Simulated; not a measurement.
# O8Cr2Nd2, r2SCAN: a self-consistent calculation at fixed positions

Program: an electronic-structure code (development build), plane waves with its own PAW datasets. The cell matches entry 1532137 of the Crystallography Open Database, at 1.010 times its volume per atom.

## Input

Lengths are in Å, energies in eV and positions fractional. Keys for the starting density, mixing and convergence are left out.

```yaml
crystal:
  lattice:
    - [-3.64452358, 3.64452358, 3.18908353]
    - [3.64452358, -3.64452358, 3.18908353]
    - [3.64452358, 3.64452358, -3.18908353]
  atoms:
    - { symbol: O, position: [0.63, 0.202, 0.428] }
    - { symbol: O, position: [0.202, 0.274, 0.572] }
    - { symbol: O, position: [0.274, 0.202, 0.072] }
    - { symbol: O, position: [0.202, 0.63, 0.928] }
    - { symbol: O, position: [0.37, 0.798, 0.572] }
    - { symbol: O, position: [0.798, 0.37, 0.072] }
    - { symbol: O, position: [0.726, 0.798, 0.928] }
    - { symbol: O, position: [0.798, 0.726, 0.428] }
    - { symbol: Cr, position: [0.625, 0.375, 0.25] }
    - { symbol: Cr, position: [0.375, 0.625, 0.75] }
    - { symbol: Nd, position: [0.875, 0.125, 0.75] }
    - { symbol: Nd, position: [0.125, 0.875, 0.25] }
kpoints:
  mp_grid: { grid: [4, 4, 4], shift: [0.0, 0.0, 0.0] }
magnetization:
  spin_polarized: false
scf:
  occupations: { method: fermi_dirac }
  lower_state_search: standard
hamiltonian:
  pseudopotentials: { kind: paw }
  xc: r2scan
basis:
  ecutwfc: 500
```

## Result

- Free energy: -26011.1253 eV per cell, -2167.5938 eV per atom (its zero depends on the PAW datasets)
- Energy extrapolated to zero smearing: -26010.7269 eV per cell
- Valence electrons: 104
- k-points at the start of the run: 36 (the crystal's symmetry wasn't imposed)
- Spin: not polarised

Electrons near each atom are the smooth valence density's integral over a sphere (radii in Å: O 0.95, Cr 1.40, Nd 1.40). The spheres may overlap, only waves up to 11 Å⁻¹ are summed, and the values aren't ionic charges.

| Atom | Electrons |
|---|---|
| O 1 | 5.74 |
| O 2 | 5.74 |
| O 3 | 5.74 |
| O 4 | 5.74 |
| O 5 | 5.74 |
| O 6 | 5.74 |
| O 7 | 5.74 |
| O 8 | 5.74 |
| Cr 9 | 16.02 |
| Cr 10 | 16.02 |
| Nd 11 | 11.47 |
| Nd 12 | 11.47 |

Long-wave Fourier components of the smooth valence density, as its integral over the cell times exp(-iG·r), in electrons:

| h k l | d, Å | Re | Im |
|---|---|---|---|
| 0 1 0 | 4.800 | -4.88 | 0.00 |
| 0 1 -1 | 4.800 | 4.88 | 0.00 |
| 1 0 0 | 4.800 | -4.88 | 0.00 |
| 1 0 -1 | 4.800 | -4.88 | 0.00 |
| 1 -1 1 | 3.644 | -44.0 | 0.00 |
| 1 -1 -1 | 3.644 | 44.0 | 0.00 |
| 0 1 1 | 2.903 | -14.4 | 0.00 |
| 0 1 -2 | 2.903 | 14.4 | 0.01 |
| 1 0 1 | 2.903 | 14.4 | -0.01 |
| 1 0 -2 | 2.903 | 14.4 | 0.00 |
| 1 -2 0 | 2.903 | 14.4 | 0.00 |
| 1 -2 1 | 2.903 | 14.4 | -0.01 |
| 2 -1 0 | 2.903 | 14.4 | -0.01 |
| 2 -1 -1 | 2.903 | -14.4 | 0.00 |

This state isn't known to be the ground state.
